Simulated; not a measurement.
# S2Bi4, PBE: a self-consistent calculation at fixed positions

Program: an electronic-structure code (development build), plane waves with its own PAW datasets. The cell is a known structure type with other elements put in, then strained and with its atoms displaced. It was generated, and needn't be a real material.

## Input

Lengths are in Å, energies in eV and positions fractional. Keys for the starting density, mixing and convergence are left out.

```yaml
crystal:
  lattice:
    - [0.006343, 4.530056, 4.530447]
    - [4.542205, -0.000296, 4.537086]
    - [4.535073, 4.529562, 0.006836]
  atoms:
    - { symbol: S, position: [0.045695, 0.952862, 0.034589] }
    - { symbol: S, position: [0.230416, 0.224524, 0.275828] }
    - { symbol: Bi, position: [0.619418, 0.6464, 0.665798] }
    - { symbol: Bi, position: [0.117419, 0.672768, 0.56488] }
    - { symbol: Bi, position: [0.668411, 0.643766, 0.07061] }
    - { symbol: Bi, position: [0.64696, 0.103335, 0.638624] }
kpoints:
  mp_grid: { grid: [4, 4, 4], shift: [0.0, 0.5, 0.5] }
magnetization:
  spin_polarized: false
scf:
  occupations: { method: methfessel_paxton, width: 0.0395 }
  lower_state_search: "off"
hamiltonian:
  pseudopotentials: { kind: paw }
  xc: pbe
basis:
  ecutwfc: 420
```

## Result

- Free energy: -51386.1506 eV per cell, -8564.3584 eV per atom (its zero depends on the PAW datasets)
- Energy extrapolated to zero smearing: -51386.1507 eV per cell
- Valence electrons: 72
- k-points at the start of the run: 32
- Spin: not polarised

Electrons near each atom are the smooth valence density's integral over a sphere (radii in Å: S 1.32, Bi 1.40). The spheres may overlap, only waves up to 11 Å⁻¹ are summed, and the values aren't ionic charges.

| Atom | Electrons |
|---|---|
| S 1 | 4.95 |
| S 2 | 4.91 |
| Bi 3 | 12.85 |
| Bi 4 | 12.77 |
| Bi 5 | 12.85 |
| Bi 6 | 12.83 |

Long-wave Fourier components of the smooth valence density, as its integral over the cell times exp(-iG·r), in electrons:

| h k l | d, Å | Re | Im |
|---|---|---|---|
| 0 1 0 | 5.238 | -5.24 | 18.6 |
| 1 1 1 | 5.238 | -10.2 | -16.1 |
| 1 0 0 | 5.228 | -7.70 | 13.8 |
| 0 0 1 | 5.227 | -9.80 | 13.1 |
| 0 1 1 | 4.535 | -6.35 | 0.94 |
| 1 1 0 | 4.530 | -2.41 | -0.64 |
| 1 0 1 | 4.530 | -10.6 | -2.37 |
| 1 2 1 | 3.210 | 6.45 | 1.73 |
| 1 -1 0 | 3.205 | 6.01 | -2.14 |
| 1 1 2 | 3.205 | 6.35 | 3.68 |
| 2 1 1 | 3.203 | 5.33 | -4.00 |
| 0 1 -1 | 3.203 | 4.50 | -0.04 |
| 1 0 -1 | 3.200 | 7.37 | 10.1 |
| 0 2 1 | 2.737 | 13.9 | 8.75 |

This state isn't known to be the ground state.
